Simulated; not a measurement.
# N4F4Ga4, PBE: a self-consistent calculation at fixed positions

Program: an electronic-structure code (development build), plane waves with its own PAW datasets. The cell is a known structure type with other elements put in, then strained and with its atoms displaced. It was generated, and needn't be a real material.

## Input

Lengths are in Å, energies in eV and positions fractional. Keys for the starting density, mixing and convergence are left out.

```yaml
crystal:
  lattice:
    - [8.185521, -0.003463, 0.001252]
    - [-0.0016, 3.778324, -5.9e-05]
    - [0.000774, -7.9e-05, 5.052615]
  atoms:
    - { symbol: "N", position: [0.055711, 0.727969, 0.088341] }
    - { symbol: "N", position: [0.448595, 0.242817, 0.591435] }
    - { symbol: "N", position: [0.550362, 0.748032, 0.410402] }
    - { symbol: "N", position: [0.950396, 0.252232, 0.914149] }
    - { symbol: F, position: [0.264687, 0.243354, 0.042656] }
    - { symbol: F, position: [0.236256, 0.748392, 0.553841] }
    - { symbol: F, position: [0.772478, 0.251291, 0.445472] }
    - { symbol: F, position: [0.733879, 0.761282, 0.950504] }
    - { symbol: Ga, position: [0.067106, 0.250986, 0.219934] }
    - { symbol: Ga, position: [0.422437, 0.747132, 0.71367] }
    - { symbol: Ga, position: [0.576628, 0.246327, 0.283393] }
    - { symbol: Ga, position: [0.929199, 0.758104, 0.793034] }
kpoints:
  mp_grid: { grid: [3, 5, 4], shift: [0.5, 0.0, 0.0] }
magnetization:
  spin_polarized: false
scf:
  occupations: { method: gaussian, width: 0.0601 }
  lower_state_search: "off"
hamiltonian:
  pseudopotentials: { kind: paw }
  xc: pbe
basis:
  ecutwfc: 420
```

## Result

- Free energy: -19888.6440 eV per cell, -1657.3870 eV per atom (its zero depends on the PAW datasets)
- Energy extrapolated to zero smearing: -19888.6313 eV per cell
- Valence electrons: 100
- k-points at the start of the run: 31
- Spin: not polarised

Electrons near each atom are the smooth valence density's integral over a sphere (radii in Å: N 1.02, F 0.96, Ga 1.40). The spheres may overlap, only waves up to 11 Å⁻¹ are summed, and the values aren't ionic charges.

| Atom | Electrons |
|---|---|
| N 1 | 4.75 |
| N 2 | 4.70 |
| N 3 | 4.71 |
| N 4 | 4.76 |
| F 5 | 6.68 |
| F 6 | 6.75 |
| F 7 | 6.71 |
| F 8 | 6.71 |
| Ga 9 | 12.88 |
| Ga 10 | 13.14 |
| Ga 11 | 12.84 |
| Ga 12 | 13.03 |

Long-wave Fourier components of the smooth valence density, as its integral over the cell times exp(-iG·r), in electrons:

| h k l | d, Å | Re | Im |
|---|---|---|---|
| 1 0 0 | 8.185 | 0.74 | -0.07 |
| 0 0 1 | 5.053 | 0.55 | -0.03 |
| 1 0 1 | 4.300 | 21.0 | -0.08 |
| 1 0 -1 | 4.299 | 17.9 | 0.77 |
| 2 0 0 | 4.093 | 13.7 | 0.73 |
| 0 1 0 | 3.778 | 0.59 | -0.06 |
| 1 -1 0 | 3.432 | -1.33 | 1.23 |
| 1 1 0 | 3.429 | 0.55 | 0.14 |
| 2 0 1 | 3.181 | -31.2 | -1.08 |
| 2 0 -1 | 3.180 | 31.6 | 0.37 |
| 0 1 -1 | 3.026 | 34.8 | -0.16 |
| 0 1 1 | 3.026 | -34.3 | 0.91 |
| 1 -1 1 | 2.839 | 20.2 | 0.62 |
| 1 -1 -1 | 2.839 | 19.5 | -1.85 |

This state isn't known to be the ground state.
